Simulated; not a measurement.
# Ba2Ni2F8, a composed functional: a self-consistent calculation at fixed positions

Program: an electronic-structure code (development build), plane waves with its own PAW datasets. The cell is a slab in vacuum. It was generated, and needn't be a real material.

## Input

Lengths are in Å, energies in eV and positions fractional. Keys for the starting density, mixing and convergence are left out.

```yaml
crystal:
  lattice:
    - [5.700102, 0.0, 0.0]
    - [0.140067, 7.567262, 0.0]
    - [0.0, 0.0, 20.48141595]
  atoms:
    - { symbol: Ba, position: [0.781967, 0.717324, 0.43746553] }
    - { symbol: Ba, position: [0.245483, 0.422101, 0.57455652] }
    - { symbol: Ni, position: [0.708841, 0.227929, 0.48397239] }
    - { symbol: Ni, position: [0.234798, 0.9275, 0.51839774] }
    - { symbol: F, position: [0.519478, 0.44134, 0.4634275] }
    - { symbol: F, position: [0.026387, 0.711692, 0.54663431] }
    - { symbol: F, position: [0.981847, 0.392086, 0.47036393] }
    - { symbol: F, position: [0.493907, 0.74473, 0.52830584] }
    - { symbol: F, position: [0.909047, 0.027376, 0.51575941] }
    - { symbol: F, position: [0.421325, 0.11154, 0.490609] }
    - { symbol: F, position: [0.696818, 0.282688, 0.58498963] }
    - { symbol: F, position: [0.185953, 0.836463, 0.41501037] }
kpoints:
  mp_grid: { grid: [3, 3, 1], shift: [0.5, 0.5, 0.0] }
magnetization:
  spin_polarized: false
scf:
  occupations: { method: fermi_dirac, width: 0.0575 }
  lower_state_search: "off"
hamiltonian:
  pseudopotentials: { kind: paw }
  xc: { exchange: rpw86, correlation: pbe }
efield:
  axis: 3
  dipole_correction: true
basis:
  ecutwfc: 420
```

## Result

- Free energy: -30274.3129 eV per cell, -2522.8594 eV per atom (its zero depends on the PAW datasets)
- Energy extrapolated to zero smearing: -30274.2385 eV per cell
- Valence electrons: 112
- k-points at the start of the run: 5
- Spin: not polarised

Electrons near each atom are the smooth valence density's integral over a sphere (radii in Å: Ba 1.40, Ni 1.38, F 0.96). The spheres may overlap, only waves up to 11 Å⁻¹ are summed, and the values aren't ionic charges.

| Atom | Electrons |
|---|---|
| Ba 1 | 7.32 |
| Ba 2 | 7.26 |
| Ni 3 | 17.63 |
| Ni 4 | 17.51 |
| F 5 | 6.67 |
| F 6 | 6.68 |
| F 7 | 6.67 |
| F 8 | 6.67 |
| F 9 | 6.66 |
| F 10 | 6.71 |
| F 11 | 6.64 |
| F 12 | 6.64 |

Long-wave Fourier components of the smooth valence density, as its integral over the cell times exp(-iG·r), in electrons:

| h k l | d, Å | Re | Im |
|---|---|---|---|
| 0 0 1 | 20.481 | -106 | 1.53 |
| 0 0 2 | 10.241 | 90.9 | -2.55 |
| 0 1 0 | 7.567 | 9.47 | -4.87 |
| 0 1 1 | 7.098 | -6.46 | 4.02 |
| 0 1 -1 | 7.098 | -14.0 | 6.30 |
| 0 0 3 | 6.827 | -69.9 | 2.76 |
| 0 1 2 | 6.086 | 7.39 | -5.06 |
| 0 1 -2 | 6.086 | 16.9 | -6.90 |
| 1 0 0 | 5.699 | -0.90 | 0.25 |
| 1 0 1 | 5.490 | 3.66 | -0.92 |
| 1 0 -1 | 5.490 | -1.21 | -0.03 |
| 0 0 4 | 5.120 | 48.4 | -2.25 |
| 0 1 3 | 5.069 | -13.2 | 8.63 |
| 0 1 -3 | 5.069 | -16.1 | 5.82 |

This state isn't known to be the ground state.
